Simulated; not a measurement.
# Al2C2Mg, PBE: a self-consistent calculation at fixed positions

Program: an electronic-structure code (development build), plane waves with its own PAW datasets. The cell is strained, with displaced atoms. It was generated, and needn't be a real material.

## Input

Lengths are in Å, energies in eV and positions fractional. Keys for the starting density, mixing and convergence are left out.

```yaml
crystal:
  lattice:
    - [3.441152, 0.003134, 0.037999]
    - [-1.717861, 2.840409, 0.034018]
    - [0.065454, 0.105451, 5.838125]
  atoms:
    - { symbol: Al, position: [0.337276, 0.666316, 0.38719] }
    - { symbol: Al, position: [0.675009, 0.350235, 0.626313] }
    - { symbol: C, position: [0.335484, 0.652845, 0.729294] }
    - { symbol: C, position: [0.674493, 0.354689, 0.269844] }
    - { symbol: Mg, position: [0.994922, 0.977419, 0.997659] }
kpoints:
  mp_grid: { grid: [6, 6, 3], shift: [0.0, 0.5, 0.0] }
magnetization:
  spin_polarized: false
scf:
  occupations: { method: fermi_dirac, width: 0.1318 }
  lower_state_search: "off"
hamiltonian:
  pseudopotentials: { kind: paw }
  xc: pbe
basis:
  ecutwfc: 420
```

## Result

- Free energy: -3500.2867 eV per cell, -700.0573 eV per atom (its zero depends on the PAW datasets)
- Energy extrapolated to zero smearing: -3500.2865 eV per cell
- Valence electrons: 24
- k-points at the start of the run: 54
- Spin: not polarised

Electrons near each atom are the smooth valence density's integral over a sphere (radii in Å: Al 1.40, C 1.06, Mg 1.40). The spheres may overlap, only waves up to 11 Å⁻¹ are summed, and the values aren't ionic charges.

| Atom | Electrons |
|---|---|
| Al 1 | 3.18 |
| Al 2 | 3.19 |
| C 3 | 3.98 |
| C 4 | 3.91 |
| Mg 5 | 9.03 |

Long-wave Fourier components of the smooth valence density, as its integral over the cell times exp(-iG·r), in electrons:

| h k l | d, Å | Re | Im |
|---|---|---|---|
| 0 0 1 | 5.834 | 5.07 | 0.23 |
| 1 0 0 | 2.945 | 4.14 | 0.31 |
| 1 -1 0 | 2.941 | 4.46 | -0.75 |
| 0 0 2 | 2.917 | 2.34 | 0.17 |
| 0 1 0 | 2.841 | 3.57 | 1.09 |
| 1 0 1 | 2.670 | 10.7 | 0.20 |
| 1 -1 -1 | 2.626 | 10.6 | -0.88 |
| 1 -1 1 | 2.626 | 3.52 | -0.65 |
| 0 1 1 | 2.592 | 4.03 | 1.05 |
| 1 0 -1 | 2.589 | 3.74 | 0.25 |
| 0 1 -1 | 2.518 | 9.92 | 0.75 |
| 1 0 2 | 2.113 | 6.47 | 0.38 |
| 0 1 2 | 2.073 | 7.93 | 0.96 |
| 1 -1 -2 | 2.071 | 6.04 | -0.86 |

This state isn't known to be the ground state.
